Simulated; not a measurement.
# Cs2Sn2Br6, PBEsol: a self-consistent calculation at fixed positions

Program: an electronic-structure code (development build), plane waves with its own PAW datasets. The cell is a known structure type with other elements put in, then strained and with its atoms displaced. It was generated, and needn't be a real material.

## Input

Lengths are in Å, energies in eV and positions fractional. Keys for the starting density, mixing and convergence are left out.

```yaml
crystal:
  lattice:
    - [3.677604, 6.541934, 0.090359]
    - [-4.290942, 6.896045, 0.059495]
    - [0.026925, 0.075478, 6.575159]
  atoms:
    - { symbol: Cs, position: [0.328472, 0.338759, 0.63055] }
    - { symbol: Cs, position: [0.661543, 0.667831, 0.140117] }
    - { symbol: Sn, position: [0.000334, 0.998749, 0.372205] }
    - { symbol: Sn, position: [0.000683, 0.995312, 0.870431] }
    - { symbol: Br, position: [0.333345, 0.833169, 0.627494] }
    - { symbol: Br, position: [0.170056, 0.159901, 0.140136] }
    - { symbol: Br, position: [0.836878, 0.323894, 0.633677] }
    - { symbol: Br, position: [0.663535, 0.164397, 0.128015] }
    - { symbol: Br, position: [0.830753, 0.841171, 0.623343] }
    - { symbol: Br, position: [0.164993, 0.667661, 0.133394] }
kpoints:
  mp_grid: { grid: [3, 3, 3], shift: [0.0, 0.0, 0.0] }
magnetization:
  spin_polarized: false
scf:
  occupations: { method: fermi_dirac }
  lower_state_search: "off"
hamiltonian:
  pseudopotentials: { kind: paw }
  xc: pbesol
basis:
  ecutwfc: 420
```

## Result

- Free energy: -39500.8088 eV per cell, -3950.0809 eV per atom (its zero depends on the PAW datasets)
- Energy extrapolated to zero smearing: -39500.8086 eV per cell
- Valence electrons: 88
- k-points at the start of the run: 14
- Spin: not polarised

Electrons near each atom are the smooth valence density's integral over a sphere (radii in Å: Cs 1.40, Sn 1.40, Br 1.40). The spheres may overlap, only waves up to 11 Å⁻¹ are summed, and the values aren't ionic charges.

| Atom | Electrons |
|---|---|
| Cs 1 | 6.67 |
| Cs 2 | 6.67 |
| Sn 3 | 12.24 |
| Sn 4 | 12.21 |
| Br 5 | 6.12 |
| Br 6 | 6.12 |
| Br 7 | 6.08 |
| Br 8 | 6.11 |
| Br 9 | 6.12 |
| Br 10 | 6.08 |

Long-wave Fourier components of the smooth valence density, as its integral over the cell times exp(-iG·r), in electrons:

| h k l | d, Å | Re | Im |
|---|---|---|---|
| 0 1 0 | 7.120 | 24.4 | 0.47 |
| 1 1 0 | 6.697 | 23.8 | 0.57 |
| 1 0 0 | 6.578 | 23.1 | -0.41 |
| 0 0 1 | 6.574 | -0.85 | -0.64 |
| 0 1 1 | 4.839 | 0.99 | 0.64 |
| 0 1 -1 | 4.821 | -1.34 | 0.69 |
| 1 1 1 | 4.747 | -1.17 | 0.19 |
| 1 0 1 | 4.695 | 0.11 | 0.98 |
| 1 1 -1 | 4.638 | 1.18 | -0.88 |
| 1 0 -1 | 4.606 | -0.97 | 0.26 |
| 1 2 0 | 4.051 | 20.7 | 0.47 |
| 1 -1 0 | 3.972 | 20.4 | 0.32 |
| 2 1 0 | 3.751 | 19.6 | 0.56 |
| 0 2 0 | 3.560 | 3.64 | 0.58 |

This state isn't known to be the ground state.
